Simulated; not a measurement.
# TiOs2, PBE: a self-consistent calculation at fixed positions

Program: an electronic-structure code (development build), plane waves with its own PAW datasets. The cell is a known structure type with other elements put in, at an estimated volume. It was generated, and needn't be a real material.

## Input

Lengths are in Å, energies in eV and positions fractional. Keys for the starting density, mixing and convergence are left out.

```yaml
crystal:
  lattice:
    - [0.0, 2.795216, 2.795216]
    - [2.795216, 0.0, 2.795216]
    - [2.795216, 2.795216, 0.0]
  atoms:
    - { symbol: Ti, position: [0.0, 0.0, 0.0] }
    - { symbol: Os, position: [0.25, 0.25, 0.25] }
    - { symbol: Os, position: [0.75, 0.75, 0.75] }
kpoints:
  mp_grid: { grid: [6, 6, 6], shift: [0.0, 0.0, 0.0] }
magnetization:
  spin_polarized: false
scf:
  occupations: { method: gaussian, width: 0.0105 }
  lower_state_search: "off"
hamiltonian:
  pseudopotentials: { kind: paw }
  xc: pbe
basis:
  ecutwfc: 420
```

## Result

- Free energy: -25266.2385 eV per cell, -8422.0795 eV per atom (its zero depends on the PAW datasets)
- Energy extrapolated to zero smearing: -25266.2381 eV per cell
- Valence electrons: 44
- k-points at the start of the run: 16
- Spin: not polarised

Electrons near each atom are the smooth valence density's integral over a sphere (radii in Å: Ti 1.40, Os 1.40). The spheres may overlap, only waves up to 11 Å⁻¹ are summed, and the values aren't ionic charges.

| Atom | Electrons |
|---|---|
| Ti 1 | 12.48 |
| Os 2 | 15.27 |
| Os 3 | 15.27 |

Long-wave Fourier components of the smooth valence density, as its integral over the cell times exp(-iG·r), in electrons:

| h k l | d, Å | Re | Im |
|---|---|---|---|
| 0 0 1 | 3.228 | 7.80 | 0.00 |
| 0 1 0 | 3.228 | 7.80 | 0.00 |
| 1 0 0 | 3.228 | 7.80 | 0.00 |
| 1 1 1 | 3.228 | 7.80 | 0.00 |
| 0 1 1 | 2.795 | -9.85 | 0.00 |
| 1 0 1 | 2.795 | -9.85 | 0.00 |
| 1 1 0 | 2.795 | -9.85 | 0.00 |
| 0 1 -1 | 1.976 | 14.8 | 0.00 |
| 1 0 -1 | 1.976 | 14.8 | 0.00 |
| 1 1 2 | 1.976 | 14.8 | 0.00 |
| 1 2 1 | 1.976 | 14.8 | 0.00 |
| 1 -1 0 | 1.976 | 14.8 | 0.00 |
| 2 1 1 | 1.976 | 14.8 | 0.00 |
| 0 1 2 | 1.686 | 3.63 | 0.00 |

This state isn't known to be the ground state.
